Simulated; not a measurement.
# S2CrCu, a composed functional: a self-consistent calculation at fixed positions

Program: an electronic-structure code (development build), plane waves with its own PAW datasets. The cell is strained, with displaced atoms. It was generated, and needn't be a real material.

## Input

Lengths are in Å, energies in eV and positions fractional. Keys for the starting density, mixing and convergence are left out.

```yaml
crystal:
  lattice:
    - [1.596843, 2.961891, -0.150043]
    - [-1.8103, 3.08513, -0.118678]
    - [-1.795645, 0.789995, 6.051844]
  atoms:
    - { symbol: S, position: [0.262487, 0.474551, 0.775889] }
    - { symbol: Cr, position: [0.846753, 0.270647, 0.578485], spin: 3.0 }
    - { symbol: S, position: [0.132059, 0.734638, 0.402035] }
    - { symbol: Cu, position: [0.011404, 0.990536, 0.004226], spin: 1.0 }
kpoints:
  mp_grid: { grid: [6, 6, 3], shift: [0, 0, 0] }
magnetization:
  spin_polarized: true
scf:
  occupations: { method: fermi_dirac, width: 0.0652 }
hamiltonian:
  pseudopotentials: { kind: paw }
  xc: { exchange: pbe, correlation: pbe, exx: { coeff: 0.166 } }
basis:
  ecutwfc: 420
```

## Result

- Free energy: -11806.6575 eV per cell, -2951.6644 eV per atom (its zero depends on the PAW datasets)
- Energy extrapolated to zero smearing: -11806.6558 eV per cell
- Valence electrons: 45
- k-points at the start of the run: 56
- Spin: collinear
- Total spin moment of the cell: about 2.9 μB

Electrons near each atom are the smooth valence density's integral over a sphere (radii in Å: S 1.32, Cr 1.40, Cu 1.40). The spheres may overlap, only waves up to 11 Å⁻¹ are summed, and the values aren't ionic charges. The spin moments are the program's own, from other spheres that don't overlap.

| Atom | Electrons | Spin moment, μB |
|---|---|---|
| S 1 | 5.79 | -0.03 |
| Cr 2 | 14.11 | 2.44 |
| S 3 | 5.77 | -0.08 |
| Cu 4 | 18.53 | 0.03 |

Long-wave Fourier components of the smooth valence density, as the integral over the cell of the density times exp(-iG·r), in electrons:

| h k l | d, Å | Re | Im |
|---|---|---|---|
| 0 0 1 | 6.061 | 3.46 | 7.39 |
| 0 0 2 | 3.031 | 18.2 | -5.28 |
| 1 1 0 | 3.012 | 23.2 | -1.90 |
| 0 1 1 | 3.002 | 21.8 | 3.49 |
| 0 1 0 | 2.920 | 10.5 | -6.23 |
| 1 0 0 | 2.809 | 20.6 | 2.36 |
| 1 0 -1 | 2.790 | 10.5 | -7.45 |
| 1 1 1 | 2.781 | 8.55 | 5.82 |
| 1 1 -1 | 2.621 | 5.34 | 2.31 |
| 0 1 2 | 2.507 | 5.95 | -3.36 |
| 0 1 -1 | 2.370 | 8.81 | 8.55 |
| 1 0 1 | 2.361 | 5.83 | -4.81 |
| 1 0 -2 | 2.327 | 8.82 | 7.08 |
| 1 1 2 | 2.221 | 10.4 | -8.19 |

This state isn't known to be the ground state. A hybrid can settle in a wrong state on a partly filled d or f shell, so these values are doubtful.
